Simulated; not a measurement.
# Ga14Cs2, PBEsol: a self-consistent calculation at fixed positions

Program: an electronic-structure code (development build), plane waves with its own PAW datasets. The cell is a known structure type with other elements put in, at an estimated volume, with no exact symmetry. It was generated, and needn't be a real material.

## Input

Lengths are in Å, energies in eV and positions fractional. Keys for the starting density, mixing and convergence are left out.

```yaml
crystal:
  lattice:
    - [6.48961696, -0.02917862, -0.01270319]
    - [-3.27007858, 5.68182294, -0.00153062]
    - [-3.27181065, 1.89035471, 9.57960138]
  atoms:
    - { symbol: Ga, position: [0.466462, 0.547202, 0.38098] }
    - { symbol: Ga, position: [0.529413, 0.452701, 0.61872] }
    - { symbol: Ga, position: [0.222652, 0.786429, 0.22874] }
    - { symbol: Ga, position: [0.215258, 0.196848, 0.234039] }
    - { symbol: Ga, position: [0.796153, 0.773813, 0.234541] }
    - { symbol: Ga, position: [0.771143, 0.204474, 0.768372] }
    - { symbol: Ga, position: [0.213224, 0.21916, 0.767484] }
    - { symbol: Ga, position: [0.783236, 0.79763, 0.769806] }
    - { symbol: Ga, position: [0.811007, 0.18919, 0.050336] }
    - { symbol: Ga, position: [0.798706, 0.569088, 0.053856] }
    - { symbol: Ga, position: [0.423921, 0.196914, 0.045787] }
    - { symbol: Ga, position: [0.192469, 0.820448, 0.955949] }
    - { symbol: Ga, position: [0.557875, 0.799464, 0.946335] }
    - { symbol: Ga, position: [0.186436, 0.410472, 0.953941] }
    - { symbol: Cs, position: [0.806836, 0.195481, 0.414584] }
    - { symbol: Cs, position: [0.199256, 0.80503, 0.597583] }
kpoints:
  mp_grid: { grid: [3, 3, 2], shift: [0.0, 0.0, 0.5] }
magnetization:
  spin_polarized: false
scf:
  occupations: { method: fermi_dirac }
  lower_state_search: "off"
hamiltonian:
  pseudopotentials: { kind: paw }
  xc: pbesol
basis:
  ecutwfc: 420
```

## Result

- Free energy: -63577.9716 eV per cell, -3973.6232 eV per atom (its zero depends on the PAW datasets)
- Energy extrapolated to zero smearing: -63577.9420 eV per cell
- Valence electrons: 200
- k-points at the start of the run: 9
- Spin: not polarised

Electrons near each atom are the smooth valence density's integral over a sphere (radii in Å: Ga 1.40, Cs 1.40). The spheres may overlap, only waves up to 11 Å⁻¹ are summed, and the values aren't ionic charges.

| Atom | Electrons |
|---|---|
| Ga 1 | 12.17 |
| Ga 2 | 12.17 |
| Ga 3 | 12.02 |
| Ga 4 | 12.00 |
| Ga 5 | 12.02 |
| Ga 6 | 11.98 |
| Ga 7 | 12.03 |
| Ga 8 | 11.99 |
| Ga 9 | 12.19 |
| Ga 10 | 12.25 |
| Ga 11 | 12.35 |
| Ga 12 | 12.24 |
| Ga 13 | 12.25 |
| Ga 14 | 12.27 |
| Cs 15 | 6.76 |
| Cs 16 | 6.76 |

Long-wave Fourier components of the smooth valence density, as its integral over the cell times exp(-iG·r), in electrons:

| h k l | d, Å | Re | Im |
|---|---|---|---|
| 0 0 1 | 9.576 | 48.0 | 0.01 |
| 0 1 0 | 5.563 | -4.55 | -1.12 |
| 1 -1 -1 | 5.549 | -3.59 | -1.02 |
| 1 0 0 | 5.501 | -8.82 | -1.37 |
| 0 1 1 | 5.266 | 22.6 | 0.77 |
| 1 -1 0 | 5.257 | 24.4 | -1.10 |
| 1 0 -1 | 5.234 | 19.7 | 0.68 |
| 0 0 2 | 4.788 | -4.43 | -0.65 |
| 0 1 -1 | 4.455 | -0.67 | -2.48 |
| 1 -1 -2 | 4.447 | 2.87 | -0.55 |
| 1 0 1 | 4.411 | 0.53 | -3.03 |
| 0 1 2 | 4.029 | -27.4 | -0.93 |
| 1 -1 1 | 4.026 | -25.2 | -0.80 |
| 1 0 -2 | 4.024 | -24.1 | -0.12 |

This state isn't known to be the ground state.
